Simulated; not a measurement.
# S2Li2Cu2, r2SCAN +U: a self-consistent calculation at fixed positions

Program: an electronic-structure code (development build), plane waves with its own PAW datasets. The cell is a known structure type with other elements put in, at an estimated volume. It was generated, and needn't be a real material.

## Input

Lengths are in Å, energies in eV and positions fractional. Keys for the starting density, mixing and convergence are left out.

```yaml
crystal:
  lattice:
    - [3.72292101, 0.0, 0.0]
    - [0.0, 3.72292101, 0.0]
    - [0.0, 0.0, 6.19276122]
  atoms:
    - { symbol: S, position: [0.25, 0.25, 0.723] }
    - { symbol: S, position: [0.75, 0.75, 0.277] }
    - { symbol: Li, position: [0.25, 0.25, 0.151] }
    - { symbol: Li, position: [0.75, 0.75, 0.849] }
    - { symbol: Cu, position: [0.75, 0.25, 0.5] }
    - { symbol: Cu, position: [0.25, 0.75, 0.5] }
kpoints:
  mp_grid: { grid: [5, 5, 3], shift: [0.5, 0.5, 0.5] }
magnetization:
  spin_polarized: true
scf:
  occupations: { method: fermi_dirac }
hamiltonian:
  pseudopotentials: { kind: paw }
  xc: r2scan
  hubbard:
    projectors: all-electron-ortho-atomic
    sites: [{ species: Cu, l: d, u_eff: 4.78 }]
basis:
  ecutwfc: 500
```

## Result

- Free energy: -15488.4500 eV per cell, -2581.4083 eV per atom (its zero depends on the PAW datasets)
- Energy extrapolated to zero smearing: -15488.4500 eV per cell
- Valence electrons: 56
- k-points at the start of the run: 12
- Spin: collinear, with every site's spin moment under 0.01 μB

Electrons near each atom are the smooth valence density's integral over a sphere (radii in Å: S 1.32, Li 1.40, Cu 1.40). The spheres may overlap, only waves up to 11 Å⁻¹ are summed, and the values aren't ionic charges.

| Atom | Electrons |
|---|---|
| S 1 | 5.55 |
| S 2 | 5.55 |
| Li 3 | 2.53 |
| Li 4 | 2.53 |
| Cu 5 | 19.02 |
| Cu 6 | 19.02 |

Long-wave Fourier components of the smooth valence density, as the integral over the cell of the density times exp(-iG·r), in electrons:

| h k l | d, Å | Re | Im |
|---|---|---|---|
| 0 0 1 | 6.193 | -34.2 | 0.00 |
| 0 1 1 | 3.191 | 2.75 | 0.00 |
| 0 1 -1 | 3.191 | -2.75 | 0.00 |
| 1 0 1 | 3.191 | 2.75 | 0.00 |
| 1 0 -1 | 3.191 | -2.75 | 0.00 |
| 0 0 2 | 3.096 | 23.1 | 0.00 |
| 1 1 0 | 2.632 | 20.0 | 0.00 |
| 1 -1 0 | 2.632 | -20.0 | 0.00 |
| 1 1 1 | 2.423 | -27.6 | 0.00 |
| 1 1 -1 | 2.423 | -27.6 | 0.00 |
| 1 -1 1 | 2.423 | 27.6 | 0.00 |
| 1 -1 -1 | 2.423 | 27.6 | 0.00 |
| 0 1 2 | 2.381 | -4.01 | 0.00 |
| 0 1 -2 | 2.381 | 4.01 | 0.00 |

This state isn't known to be the ground state.
